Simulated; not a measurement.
# RbF2La, PBE: a self-consistent calculation at fixed positions

Program: an electronic-structure code (development build), plane waves with its own PAW datasets. The cell is a known structure type with other elements put in, then strained and with its atoms displaced. It was generated, and needn't be a real material.

## Input

Lengths are in Å, energies in eV and positions fractional. Keys for the starting density, mixing and convergence are left out.

```yaml
crystal:
  lattice:
    - [1.798466, 3.121691, -0.005448]
    - [-1.79876, 3.121861, -0.005836]
    - [0.000829, -2.093437, 6.755902]
  atoms:
    - { symbol: Rb, position: [0.938383, 0.974526, 0.992635] }
    - { symbol: F, position: [0.255571, 0.242709, 0.705833] }
    - { symbol: F, position: [0.918328, 0.688688, 0.341193] }
    - { symbol: La, position: [0.535476, 0.370272, 0.494769] }
kpoints:
  mp_grid: { grid: [6, 6, 3], shift: [0.0, 0.0, 0.5] }
magnetization:
  spin_polarized: false
scf:
  occupations: { method: fermi_dirac }
  lower_state_search: "off"
hamiltonian:
  pseudopotentials: { kind: paw }
  xc: pbe
basis:
  ecutwfc: 420
```

## Result

- Free energy: -11136.0675 eV per cell, -2784.0169 eV per atom (its zero depends on the PAW datasets)
- Energy extrapolated to zero smearing: -11136.0068 eV per cell
- Valence electrons: 34
- k-points at the start of the run: 56
- Spin: not polarised

Electrons near each atom are the smooth valence density's integral over a sphere (radii in Å: Rb 1.40, F 0.96, La 1.40). The spheres may overlap, only waves up to 11 Å⁻¹ are summed, and the values aren't ionic charges.

| Atom | Electrons |
|---|---|
| Rb 1 | 7.54 |
| F 2 | 6.74 |
| F 3 | 6.82 |
| La 4 | 8.62 |

Long-wave Fourier components of the smooth valence density, as its integral over the cell times exp(-iG·r), in electrons:

| h k l | d, Å | Re | Im |
|---|---|---|---|
| 0 0 1 | 6.752 | -6.80 | 0.87 |
| 0 0 2 | 3.376 | 2.40 | 2.99 |
| 1 1 -1 | 3.087 | 1.08 | -0.27 |
| 0 1 0 | 3.080 | -0.47 | -2.84 |
| 1 0 0 | 3.080 | 4.37 | -0.33 |
| 0 1 -1 | 2.981 | -1.52 | 0.12 |
| 1 0 -1 | 2.980 | -2.17 | 4.55 |
| 1 1 0 | 2.980 | -2.87 | 7.68 |
| 1 1 -2 | 2.662 | 14.8 | 2.78 |
| 1 0 1 | 2.652 | 11.0 | -3.02 |
| 0 1 1 | 2.652 | 15.3 | 3.78 |
| 0 1 -2 | 2.473 | 8.25 | 2.31 |
| 1 0 -2 | 2.472 | 3.30 | 0.91 |
| 1 1 1 | 2.469 | 6.18 | -2.97 |

This state isn't known to be the ground state.
